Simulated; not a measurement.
# Ba2O6NaIr, BLYP: a self-consistent calculation at fixed positions

Program: an electronic-structure code (development build), plane waves with its own PAW datasets. The cell is a known structure type with other elements put in, at an estimated volume. It was generated, and needn't be a real material.

## Input

Lengths are in Å, energies in eV and positions fractional. Keys for the starting density, mixing and convergence are left out.

```yaml
crystal:
  lattice:
    - [0.0, 4.16198851, 4.16198851]
    - [4.16198851, 0.0, 4.16198851]
    - [4.16198851, 4.16198851, 0.0]
  atoms:
    - { symbol: Ba, position: [0.25, 0.25, 0.25] }
    - { symbol: Ba, position: [0.75, 0.75, 0.75] }
    - { symbol: O, position: [0.7744, 0.2256, 0.2256] }
    - { symbol: O, position: [0.2256, 0.7744, 0.2256] }
    - { symbol: O, position: [0.2256, 0.7744, 0.7744] }
    - { symbol: O, position: [0.7744, 0.2256, 0.7744] }
    - { symbol: O, position: [0.2256, 0.2256, 0.7744] }
    - { symbol: O, position: [0.7744, 0.7744, 0.2256] }
    - { symbol: Na, position: [0.5, 0.5, 0.5] }
    - { symbol: Ir, position: [0.0, 0.0, 0.0] }
kpoints:
  mp_grid: { grid: [4, 4, 4], shift: [0.0, 0.0, 0.0] }
magnetization:
  spin_polarized: false
scf:
  occupations: { method: fermi_dirac }
  lower_state_search: "off"
hamiltonian:
  pseudopotentials: { kind: paw }
  xc: blyp
basis:
  ecutwfc: 420
```

## Result

- Free energy: -28806.6642 eV per cell, -2880.6664 eV per atom (its zero depends on the PAW datasets)
- Energy extrapolated to zero smearing: -28806.5454 eV per cell
- Valence electrons: 82
- k-points at the start of the run: 8
- Spin: not polarised

Electrons near each atom are the smooth valence density's integral over a sphere (radii in Å: Ba 1.40, O 0.95, Na 1.40, Ir 1.40). The spheres may overlap, only waves up to 11 Å⁻¹ are summed, and the values aren't ionic charges.

| Atom | Electrons |
|---|---|
| Ba 1 | 7.35 |
| Ba 2 | 7.35 |
| O 3 | 5.70 |
| O 4 | 5.70 |
| O 5 | 5.70 |
| O 6 | 5.70 |
| O 7 | 5.70 |
| O 8 | 5.70 |
| Na 9 | 8.60 |
| Ir 10 | 17.34 |

Long-wave Fourier components of the smooth valence density, as its integral over the cell times exp(-iG·r), in electrons:

| h k l | d, Å | Re | Im |
|---|---|---|---|
| 0 0 1 | 4.806 | 10.4 | 0.00 |
| 0 1 0 | 4.806 | 10.4 | 0.00 |
| 1 0 0 | 4.806 | 10.4 | 0.00 |
| 1 1 1 | 4.806 | 10.4 | 0.00 |
| 0 1 1 | 4.162 | 19.8 | 0.00 |
| 1 0 1 | 4.162 | 19.8 | 0.00 |
| 1 1 0 | 4.162 | 19.8 | 0.00 |
| 0 1 -1 | 2.943 | 14.6 | 0.00 |
| 1 0 -1 | 2.943 | 14.6 | 0.00 |
| 1 1 2 | 2.943 | 14.6 | 0.00 |
| 1 2 1 | 2.943 | 14.6 | 0.00 |
| 1 -1 0 | 2.943 | 14.6 | 0.00 |
| 2 1 1 | 2.943 | 14.6 | 0.00 |
| 0 1 2 | 2.510 | 0.69 | 0.00 |

This state isn't known to be the ground state.
